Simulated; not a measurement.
# CoPt2Cr, PBE: a self-consistent calculation at fixed positions

Program: an electronic-structure code (development build), plane waves with its own PAW datasets. The cell is strained, with displaced atoms. It was generated, and needn't be a real material.

## Input

Lengths are in Å, energies in eV and positions fractional. Keys for the starting density, mixing and convergence are left out.

```yaml
crystal:
  lattice:
    - [3.883272, -0.005753, 0.012417]
    - [-0.005753, 3.73823, 0.001819]
    - [0.01218, 0.001785, 3.715655]
  atoms:
    - { symbol: Co, position: [0.47705, 0.526958, 0.024172] }
    - { symbol: Pt, position: [0.97626, 0.466289, 0.479709] }
    - { symbol: Pt, position: [0.527714, 0.984996, 0.477645] }
    - { symbol: Cr, position: [0.003446, 0.967805, 0.005231] }
kpoints:
  mp_grid: { grid: [5, 5, 5], shift: [0.5, 0.0, 0.0] }
magnetization:
  spin_polarized: false
scf:
  occupations: { method: fermi_dirac }
  lower_state_search: "off"
hamiltonian:
  pseudopotentials: { kind: paw }
  xc: pbe
basis:
  ecutwfc: 420
```

## Result

- Free energy: -33549.6581 eV per cell, -8387.4145 eV per atom (its zero depends on the PAW datasets)
- Energy extrapolated to zero smearing: -33549.5341 eV per cell
- Valence electrons: 67
- k-points at the start of the run: 63
- Spin: not polarised

Electrons near each atom are the smooth valence density's integral over a sphere (radii in Å: Co 1.39, Pt 1.40, Cr 1.40). The spheres may overlap, only waves up to 11 Å⁻¹ are summed, and the values aren't ionic charges.

| Atom | Electrons |
|---|---|
| Co 1 | 16.95 |
| Pt 2 | 17.29 |
| Pt 3 | 17.29 |
| Cr 4 | 13.60 |

Long-wave Fourier components of the smooth valence density, as its integral over the cell times exp(-iG·r), in electrons:

| h k l | d, Å | Re | Im |
|---|---|---|---|
| 1 0 0 | 3.883 | -3.06 | 1.97 |
| 0 1 0 | 3.738 | -3.04 | 3.00 |
| 0 0 1 | 3.716 | -1.04 | -5.88 |
| 1 -1 0 | 2.697 | 0.67 | 4.96 |
| 1 0 1 | 2.693 | -2.86 | -3.38 |
| 1 1 0 | 2.689 | 1.64 | -1.39 |
| 1 0 -1 | 2.676 | -3.17 | -6.55 |
| 0 1 1 | 2.637 | -3.00 | 6.10 |
| 0 1 -1 | 2.634 | -3.46 | 3.46 |
| 1 -1 1 | 2.187 | 31.7 | -0.63 |
| 1 1 1 | 2.184 | 30.9 | 3.12 |
| 1 -1 -1 | 2.179 | 30.0 | -1.04 |
| 1 1 -1 | 2.173 | 31.3 | 2.90 |
| 2 0 0 | 1.942 | 26.6 | 2.08 |

This state isn't known to be the ground state.
